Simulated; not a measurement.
# Rb2Cu6S4, a composed functional: a self-consistent calculation at fixed positions

Program: an electronic-structure code (development build), plane waves with its own PAW datasets. The cell is strained, with displaced atoms. It was generated, and needn't be a real material.

## Input

Lengths are in Å, energies in eV and positions fractional. Keys for the starting density, mixing and convergence are left out.

```yaml
crystal:
  lattice:
    - [0.007735, 3.886292, 0.00805]
    - [7.252719, -1.92861, -0.175361]
    - [3.279367, -0.009604, -7.468542]
  atoms:
    - { symbol: Rb, position: [0.132796, 0.279373, 0.956413] }
    - { symbol: Rb, position: [0.835563, 0.715096, 0.054059] }
    - { symbol: Cu, position: [0.594695, 0.179148, 0.380032] }
    - { symbol: Cu, position: [0.398525, 0.809798, 0.647985] }
    - { symbol: Cu, position: [0.701109, 0.401145, 0.571569] }
    - { symbol: Cu, position: [0.306337, 0.622087, 0.433933] }
    - { symbol: Cu, position: [0.068741, 0.159862, 0.571706] }
    - { symbol: Cu, position: [0.948263, 0.879881, 0.399522] }
    - { symbol: S, position: [0.479418, 0.961392, 0.239213] }
    - { symbol: S, position: [0.559615, 0.046313, 0.747166] }
    - { symbol: S, position: [0.187176, 0.373328, 0.332058] }
    - { symbol: S, position: [0.82722, 0.609074, 0.680822] }
kpoints:
  mp_grid: { grid: [5, 3, 3], shift: [0.0, 0.5, 0.5] }
magnetization:
  spin_polarized: false
scf:
  occupations: { method: cold, width: 0.0285 }
  lower_state_search: "off"
hamiltonian:
  pseudopotentials: { kind: paw }
  xc: { exchange: pbe, correlation: lda }
basis:
  ecutwfc: 420
```

## Result

- Free energy: -50239.5428 eV per cell, -4186.6286 eV per atom (its zero depends on the PAW datasets)
- Energy extrapolated to zero smearing: -50239.5428 eV per cell
- Valence electrons: 156
- k-points at the start of the run: 23
- Spin: not polarised

Electrons near each atom are the smooth valence density's integral over a sphere (radii in Å: Rb 1.40, Cu 1.40, S 1.32). The spheres may overlap, only waves up to 11 Å⁻¹ are summed, and the values aren't ionic charges.

| Atom | Electrons |
|---|---|
| Rb 1 | 7.54 |
| Rb 2 | 7.52 |
| Cu 3 | 18.84 |
| Cu 4 | 18.81 |
| Cu 5 | 19.01 |
| Cu 6 | 18.81 |
| Cu 7 | 19.39 |
| Cu 8 | 18.87 |
| S 9 | 5.59 |
| S 10 | 5.61 |
| S 11 | 5.91 |
| S 12 | 5.70 |

Long-wave Fourier components of the smooth valence density, as its integral over the cell times exp(-iG·r), in electrons:

| h k l | d, Å | Re | Im |
|---|---|---|---|
| 0 0 1 | 7.389 | -77.5 | -0.40 |
| 0 1 0 | 6.575 | 8.87 | -1.04 |
| 0 1 1 | 6.454 | -2.99 | -1.14 |
| 0 1 -1 | 4.121 | -2.49 | 8.00 |
| 0 1 2 | 4.032 | -11.5 | -2.08 |
| 1 0 0 | 3.732 | -4.42 | -0.53 |
| 1 -1 0 | 3.721 | -8.74 | 2.88 |
| 0 0 2 | 3.695 | 28.7 | 1.80 |
| 0 2 1 | 3.628 | -0.79 | 0.07 |
| 1 -1 -1 | 3.503 | 13.4 | 3.81 |
| 1 0 1 | 3.499 | 7.69 | -1.33 |
| 0 2 0 | 3.288 | -23.2 | -1.30 |
| 0 2 2 | 3.227 | 1.94 | -5.38 |
| 1 0 -1 | 3.186 | 2.59 | 4.65 |

This state isn't known to be the ground state.
